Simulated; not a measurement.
# Ag4Hg2S4, r2SCAN: a self-consistent calculation at fixed positions

Program: an electronic-structure code (development build), plane waves with its own PAW datasets. The cell is a slab in vacuum. It was generated, and needn't be a real material.

## Input

Lengths are in Å, energies in eV and positions fractional. Keys for the starting density, mixing and convergence are left out.

```yaml
crystal:
  lattice:
    - [7.889255, 0.0, 0.0]
    - [0.007251, 6.574159, 0.0]
    - [0.0, 0.0, 19.91550527]
  atoms:
    - { symbol: Ag, position: [0.170664, 0.402686, 0.43058739] }
    - { symbol: Ag, position: [0.680921, 0.919224, 0.56030743] }
    - { symbol: Ag, position: [0.852946, 0.416781, 0.57319687] }
    - { symbol: Ag, position: [0.364592, 0.866583, 0.42680313] }
    - { symbol: Hg, position: [0.023457, 0.889564, 0.49023955] }
    - { symbol: Hg, position: [0.481202, 0.401289, 0.49453129] }
    - { symbol: S, position: [0.352694, 0.075014, 0.54328872] }
    - { symbol: S, position: [0.857857, 0.213327, 0.46032554] }
    - { symbol: S, position: [0.642342, 0.73028, 0.46442049] }
    - { symbol: S, position: [0.136197, 0.552955, 0.54212472] }
kpoints:
  mp_grid: { grid: [3, 3, 1], shift: [0.0, 0.5, 0.0] }
magnetization:
  spin_polarized: false
scf:
  occupations: { method: fermi_dirac, width: 0.0143 }
  lower_state_search: "off"
hamiltonian:
  pseudopotentials: { kind: paw }
  xc: r2scan
efield:
  axis: 3
  dipole_correction: true
basis:
  ecutwfc: 500
```

## Result

- Free energy: -61690.0672 eV per cell, -6169.0067 eV per atom (its zero depends on the PAW datasets)
- Energy extrapolated to zero smearing: -61690.0672 eV per cell
- Valence electrons: 140
- k-points at the start of the run: 5
- Spin: not polarised

Electrons near each atom are the smooth valence density's integral over a sphere (radii in Å: Ag 1.40, Hg 1.40, S 1.32). The spheres may overlap, only waves up to 11 Å⁻¹ are summed, and the values aren't ionic charges.

| Atom | Electrons |
|---|---|
| Ag 1 | 17.93 |
| Ag 2 | 17.98 |
| Ag 3 | 17.90 |
| Ag 4 | 17.91 |
| Hg 5 | 18.49 |
| Hg 6 | 18.51 |
| S 7 | 5.12 |
| S 8 | 5.13 |
| S 9 | 5.30 |
| S 10 | 5.22 |

Long-wave Fourier components of the smooth valence density, as its integral over the cell times exp(-iG·r), in electrons:

| h k l | d, Å | Re | Im |
|---|---|---|---|
| 0 0 1 | 19.916 | -130 | -2.50 |
| 0 0 2 | 9.958 | 105 | 4.43 |
| 1 0 0 | 7.889 | 0.24 | -3.52 |
| 1 0 1 | 7.335 | -20.2 | 6.21 |
| 1 0 -1 | 7.335 | 20.2 | 0.16 |
| 0 0 3 | 6.638 | -68.9 | -5.44 |
| 0 1 0 | 6.574 | -2.97 | 3.18 |
| 0 1 1 | 6.243 | 5.01 | -3.82 |
| 0 1 -1 | 6.243 | -0.23 | -2.34 |
| 1 0 2 | 6.184 | 35.0 | -7.26 |
| 1 0 -2 | 6.184 | -36.0 | 2.63 |
| 0 1 2 | 5.486 | -5.23 | 3.68 |
| 0 1 -2 | 5.486 | 3.52 | 1.89 |
| 1 0 3 | 5.080 | -41.3 | 6.34 |

This state isn't known to be the ground state.
